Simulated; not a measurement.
# O8W2Co2, a composed functional: a self-consistent calculation at fixed positions

Program: an electronic-structure code (development build), plane waves with its own PAW datasets. The cell is a slab in vacuum. It was generated, and needn't be a real material.

## Input

Lengths are in Å, energies in eV and positions fractional. Keys for the starting density, mixing and convergence are left out.

```yaml
crystal:
  lattice:
    - [5.679272, 0.0, 0.0]
    - [-0.077097, 4.972611, 0.0]
    - [0.0, 0.0, 20.66905079]
  atoms:
    - { symbol: O, position: [0.384482, 0.419298, 0.58875712], spin: 0.0 }
    - { symbol: O, position: [0.378354, 0.106965, 0.46715163], spin: 0.0 }
    - { symbol: O, position: [0.631259, 0.630648, 0.46823918], spin: 0.0 }
    - { symbol: O, position: [0.627134, 0.911105, 0.58831453], spin: 0.0 }
    - { symbol: W, position: [0.171116, 0.249118, 0.53054986], spin: 1.0 }
    - { symbol: W, position: [0.819418, 0.764455, 0.52807284], spin: 1.0 }
    - { symbol: O, position: [0.114075, 0.950768, 0.57665662], spin: 0.0 }
    - { symbol: O, position: [0.116974, 0.567212, 0.47670928], spin: 0.0 }
    - { symbol: O, position: [0.89952, 0.060191, 0.47924801], spin: 0.0 }
    - { symbol: O, position: [0.898012, 0.436546, 0.57899956], spin: 0.0 }
    - { symbol: Co, position: [0.680251, 0.249313, 0.41124288], spin: 3.0 }
    - { symbol: Co, position: [0.338642, 0.732798, 0.41765716], spin: 3.0 }
kpoints:
  mp_grid: { grid: [3, 4, 1], shift: [0.0, 0.0, 0.0] }
magnetization:
  spin_polarized: true
scf:
  occupations: { method: fermi_dirac }
hamiltonian:
  pseudopotentials: { kind: paw }
  xc: { exchange: rpbe, correlation: lda }
efield:
  axis: 3
  dipole_correction: true
basis:
  ecutwfc: 420
```

## Result

- Free energy: -35899.4244 eV per cell, -2991.6187 eV per atom (its zero depends on the PAW datasets)
- Energy extrapolated to zero smearing: -35899.2795 eV per cell
- Valence electrons: 110
- k-points at the start of the run: 7
- Spin: collinear
- Total spin moment of the cell: about 6.0 μB

Electrons near each atom are the smooth valence density's integral over a sphere (radii in Å: O 0.95, W 1.40, Co 1.39). The spheres may overlap, only waves up to 11 Å⁻¹ are summed, and the values aren't ionic charges. The spin moments are the program's own, from other spheres that don't overlap.

| Atom | Electrons | Spin moment, μB |
|---|---|---|
| O 1 | 5.48 | 0.44 |
| O 2 | 5.72 | 0.16 |
| O 3 | 5.85 | 0.11 |
| O 4 | 5.58 | 0.17 |
| W 5 | 13.38 | -0.04 |
| W 6 | 13.61 | -0.02 |
| O 7 | 5.78 | 0.05 |
| O 8 | 5.79 | 0.15 |
| O 9 | 5.89 | 0.06 |
| O 10 | 5.64 | 0.17 |
| Co 11 | 15.92 | 2.11 |
| Co 12 | 16.25 | 2.14 |

Long-wave Fourier components of the smooth valence density, as its integral over the cell times exp(-iG·r), in electrons:

| h k l | d, Å | Re | Im |
|---|---|---|---|
| 0 0 1 | 20.669 | -100 | -4.15 |
| 0 0 2 | 10.335 | 73.7 | 6.89 |
| 0 0 3 | 6.890 | -38.9 | -7.46 |
| 1 0 0 | 5.679 | -3.21 | 0.91 |
| 1 0 1 | 5.476 | 1.93 | 8.83 |
| 1 0 -1 | 5.476 | 0.28 | -9.87 |
| 0 0 4 | 5.167 | 5.61 | 5.93 |
| 1 0 2 | 4.977 | 3.21 | -16.9 |
| 1 0 -2 | 4.977 | 5.48 | 16.0 |
| 0 1 0 | 4.973 | 0.16 | 0.45 |
| 0 1 1 | 4.835 | -0.50 | -0.02 |
| 0 1 -1 | 4.835 | -0.24 | -1.61 |
| 0 1 2 | 4.481 | 0.79 | 0.28 |
| 0 1 -2 | 4.481 | 1.07 | 3.12 |

This state isn't known to be the ground state.
